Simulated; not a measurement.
# O10Fe4Na2, PBE +U: a self-consistent calculation at fixed positions

Program: an electronic-structure code (development build), plane waves with its own PAW datasets. The cell is a known structure type with other elements put in, at an estimated volume. It was generated, and needn't be a real material.

## Input

Lengths are in Å, energies in eV and positions fractional. Keys for the starting density, mixing and convergence are left out.

```yaml
crystal:
  lattice:
    - [11.02053446, 0.0, 0.0]
    - [0.0, 3.52071164, 0.0]
    - [0.0, 0.0, 4.63373322]
  atoms:
    - { symbol: O, position: [0.42595, 0.75, 0.50381] }
    - { symbol: O, position: [0.07405, 0.75, 0.50381] }
    - { symbol: O, position: [0.92595, 0.25, 0.49619] }
    - { symbol: O, position: [0.57405, 0.25, 0.49619] }
    - { symbol: O, position: [0.25, 0.25, 0.5111] }
    - { symbol: O, position: [0.75, 0.75, 0.4889] }
    - { symbol: Fe, position: [0.40212, 0.25, 0.39067] }
    - { symbol: Fe, position: [0.09788, 0.25, 0.39067] }
    - { symbol: Fe, position: [0.90212, 0.75, 0.60933] }
    - { symbol: Fe, position: [0.59788, 0.75, 0.60933] }
    - { symbol: Na, position: [0.25, 0.75, 0.85362] }
    - { symbol: Na, position: [0.75, 0.25, 0.14638] }
    - { symbol: O, position: [0.38565, 0.25, 0.0541] }
    - { symbol: O, position: [0.11435, 0.25, 0.0541] }
    - { symbol: O, position: [0.88565, 0.75, 0.9459] }
    - { symbol: O, position: [0.61435, 0.75, 0.9459] }
kpoints:
  mp_grid: { grid: [2, 5, 4], shift: [0.0, 0.0, 0.5] }
magnetization:
  spin_polarized: true
scf:
  occupations: { method: fermi_dirac, width: 0.0223 }
hamiltonian:
  pseudopotentials: { kind: paw }
  xc: pbe
  hubbard:
    projectors: all-electron-ortho-atomic
    sites: [{ species: Fe, l: d, u_eff: 1.39 }]
basis:
  ecutwfc: 420
```

## Result

- Free energy: -26557.8981 eV per cell, -1659.8686 eV per atom (its zero depends on the PAW datasets)
- Energy extrapolated to zero smearing: -26557.8976 eV per cell
- Valence electrons: 142
- k-points at the start of the run: 20 (the crystal's symmetry wasn't imposed)
- Spin: collinear
- Total spin moment of the cell: about 0.0 μB

Electrons near each atom are the smooth valence density's integral over a sphere (radii in Å: O 0.95, Fe 1.40, Na 1.40). The spheres may overlap, only waves up to 11 Å⁻¹ are summed, and the values aren't ionic charges. The spin moments are the program's own, from other spheres that don't overlap.

| Atom | Electrons | Spin moment, μB |
|---|---|---|
| O 1 | 5.72 | 0.02 |
| O 2 | 5.72 | 0.02 |
| O 3 | 5.72 | -0.02 |
| O 4 | 5.72 | -0.02 |
| O 5 | 5.73 | 0.12 |
| O 6 | 5.73 | -0.12 |
| Fe 7 | 17.92 | 1.71 |
| Fe 8 | 17.92 | 1.71 |
| Fe 9 | 17.92 | -1.71 |
| Fe 10 | 17.92 | -1.71 |
| Na 11 | 8.38 | 0.01 |
| Na 12 | 8.38 | -0.01 |
| O 13 | 5.71 | 0.30 |
| O 14 | 5.71 | 0.30 |
| O 15 | 5.71 | -0.30 |
| O 16 | 5.71 | -0.30 |

Long-wave Fourier components of the smooth valence density, as its integral over the cell times exp(-iG·r), in electrons:

| h k l | d, Å | Re | Im |
|---|---|---|---|
| 2 0 0 | 5.510 | 7.92 | 0.00 |
| 0 0 1 | 4.634 | -43.9 | 0.00 |
| 1 0 1 | 4.271 | -10.9 | 0.00 |
| 1 0 -1 | 4.271 | 10.9 | 0.00 |
| 2 0 1 | 3.546 | -20.5 | 0.00 |
| 2 0 -1 | 3.546 | -20.5 | 0.00 |
| 1 1 0 | 3.354 | -26.8 | 0.00 |
| 1 -1 0 | 3.354 | 26.8 | 0.00 |
| 3 0 1 | 2.879 | -42.4 | 0.00 |
| 3 0 -1 | 2.879 | 42.4 | 0.00 |
| 0 1 1 | 2.803 | -43.4 | 0.00 |
| 0 1 -1 | 2.803 | 43.4 | 0.00 |
| 4 0 0 | 2.755 | -32.6 | 0.00 |
| 1 1 1 | 2.717 | 17.1 | 0.00 |

This state isn't known to be the ground state.
